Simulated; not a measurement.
# Au4Se8Na4, r2SCAN: a self-consistent calculation at fixed positions

Program: an electronic-structure code (development build), plane waves with its own PAW datasets. The cell is strained, with displaced atoms. It was generated, and needn't be a real material. It carries a charge of +2 e.

## Input

Lengths are in Å, energies in eV and positions fractional. Keys for the starting density, mixing and convergence are left out.

```yaml
crystal:
  lattice:
    - [7.141618, 0.017156, -0.00435]
    - [0.020549, 8.55505, 0.002794]
    - [-1.808453, -0.00217, 6.605054]
  atoms:
    - { symbol: Au, position: [0.206405, 0.651037, 0.990191] }
    - { symbol: Au, position: [0.815696, 0.139976, 0.499397] }
    - { symbol: Au, position: [0.746262, 0.382745, 0.010982] }
    - { symbol: Au, position: [0.18314, 0.901508, 0.494886] }
    - { symbol: Se, position: [0.433424, 0.803853, 0.273686] }
    - { symbol: Se, position: [0.560128, 0.348907, 0.246369] }
    - { symbol: Se, position: [0.565022, 0.182364, 0.760879] }
    - { symbol: Se, position: [0.412895, 0.672341, 0.73323] }
    - { symbol: Na, position: [0.312058, 0.367128, 0.506343] }
    - { symbol: Na, position: [0.731884, 0.844506, 0.014361] }
    - { symbol: Na, position: [0.720035, 0.634923, 0.503468] }
    - { symbol: Na, position: [0.204481, 0.10643, 0.940682] }
    - { symbol: Se, position: [0.968501, 0.5644, 0.204291] }
    - { symbol: Se, position: [0.02637, 0.095333, 0.30619] }
    - { symbol: Se, position: [0.010489, 0.398897, 0.786856] }
    - { symbol: Se, position: [0.975897, 0.925305, 0.707635] }
kpoints:
  mp_grid: { grid: [3, 2, 3], shift: [0.0, 0.5, 0.5] }
magnetization:
  spin_polarized: false
scf:
  occupations: { method: fermi_dirac }
  lower_state_search: "off"
hamiltonian:
  pseudopotentials: { kind: paw }
  xc: r2scan
total_charge: 2
basis:
  ecutwfc: 500
```

## Result

- Free energy: -102453.1155 eV per cell, -6403.3197 eV per atom (its zero depends on the PAW datasets)
- Energy extrapolated to zero smearing: -102452.9447 eV per cell
- Valence electrons: 238
- k-points at the start of the run: 9
- Spin: not polarised

Electrons near each atom are the smooth valence density's integral over a sphere (radii in Å: Au 1.40, Se 1.40, Na 1.40). The spheres may overlap, only waves up to 11 Å⁻¹ are summed, and the values aren't ionic charges.

| Atom | Electrons |
|---|---|
| Au 1 | 17.72 |
| Au 2 | 17.86 |
| Au 3 | 17.93 |
| Au 4 | 17.99 |
| Se 5 | 14.82 |
| Se 6 | 14.91 |
| Se 7 | 14.86 |
| Se 8 | 14.82 |
| Na 9 | 8.27 |
| Na 10 | 8.17 |
| Na 11 | 8.26 |
| Na 12 | 8.30 |
| Se 13 | 14.96 |
| Se 14 | 15.38 |
| Se 15 | 14.75 |
| Se 16 | 15.17 |

Long-wave Fourier components of the smooth valence density, as the integral over the cell of the density times exp(-iG·r), in electrons:

| h k l | d, Å | Re | Im |
|---|---|---|---|
| 0 1 0 | 8.555 | -2.41 | -2.20 |
| 1 0 0 | 6.887 | 19.7 | 0.77 |
| 0 0 1 | 6.604 | -4.42 | 2.72 |
| 1 0 -1 | 5.558 | -8.63 | 1.19 |
| 1 1 0 | 5.377 | 52.9 | -11.3 |
| 1 -1 0 | 5.352 | -23.0 | -5.07 |
| 0 1 1 | 5.229 | -33.5 | 10.2 |
| 0 1 -1 | 5.226 | -39.8 | -3.12 |
| 1 1 -1 | 4.668 | -4.83 | 3.80 |
| 1 -1 -1 | 4.654 | -15.2 | -6.38 |
| 0 2 0 | 4.277 | -8.90 | 1.07 |
| 1 0 1 | 4.239 | 3.16 | 5.79 |
| 1 1 1 | 3.803 | -37.4 | 4.59 |
| 1 -1 1 | 3.793 | -38.7 | -7.88 |

This state isn't known to be the ground state.
